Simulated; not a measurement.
# NaBeH3, PBE: a self-consistent calculation at fixed positions

Program: an electronic-structure code (development build), plane waves with its own PAW datasets. The cell matches entry 4343940 of the Crystallography Open Database, at 1.034 times its volume per atom.

## Input

Lengths are in Å, energies in eV and positions fractional. Keys for the starting density, mixing and convergence are left out.

```yaml
crystal:
  lattice:
    - [3.303198, 0.0, 0.0]
    - [0.0, 3.303198, 0.0]
    - [0.0, 0.0, 3.303198]
  atoms:
    - { symbol: Na, position: [0.5, 0.5, 0.5] }
    - { symbol: Be, position: [0.0, 0.0, 0.0] }
    - { symbol: H, position: [0.0, 0.0, 0.5] }
    - { symbol: H, position: [0.5, 0.0, 0.0] }
    - { symbol: H, position: [0.0, 0.5, 0.0] }
kpoints:
  mp_grid: { grid: [5, 5, 5], shift: [0.5, 0.5, 0.5] }
magnetization:
  spin_polarized: false
scf:
  occupations: { method: fermi_dirac }
  lower_state_search: "off"
hamiltonian:
  pseudopotentials: { kind: paw }
  xc: pbe
basis:
  ecutwfc: 420
```

## Result

- Free energy: -1627.0486 eV per cell, -325.4097 eV per atom (its zero depends on the PAW datasets)
- Energy extrapolated to zero smearing: -1627.0486 eV per cell
- Valence electrons: 14
- k-points at the start of the run: 10
- Spin: not polarised

Electrons near each atom are the smooth valence density's integral over a sphere (radii in Å: Na 1.40, Be 1.31, H 0.66). The spheres may overlap, only waves up to 11 Å⁻¹ are summed, and the values aren't ionic charges.

| Atom | Electrons |
|---|---|
| Na 1 | 8.45 |
| Be 2 | 2.16 |
| H 3 | 0.71 |
| H 4 | 0.71 |
| H 5 | 0.71 |

Long-wave Fourier components of the smooth valence density, as its integral over the cell times exp(-iG·r), in electrons:

| h k l | d, Å | Re | Im |
|---|---|---|---|
| 0 0 1 | 3.303 | -5.44 | 0.00 |
| 0 1 0 | 3.303 | -5.44 | 0.00 |
| 1 0 0 | 3.303 | -5.44 | 0.00 |
| 0 1 1 | 2.336 | 5.47 | 0.00 |
| 0 1 -1 | 2.336 | 5.47 | 0.00 |
| 1 0 1 | 2.336 | 5.47 | 0.00 |
| 1 0 -1 | 2.336 | 5.47 | 0.00 |
| 1 1 0 | 2.336 | 5.47 | 0.00 |
| 1 -1 0 | 2.336 | 5.47 | 0.00 |
| 1 1 1 | 1.907 | -6.49 | 0.00 |
| 1 1 -1 | 1.907 | -6.49 | 0.00 |
| 1 -1 1 | 1.907 | -6.49 | 0.00 |
| 1 -1 -1 | 1.907 | -6.49 | 0.00 |
| 0 0 2 | 1.652 | 5.48 | 0.00 |

This state isn't known to be the ground state.
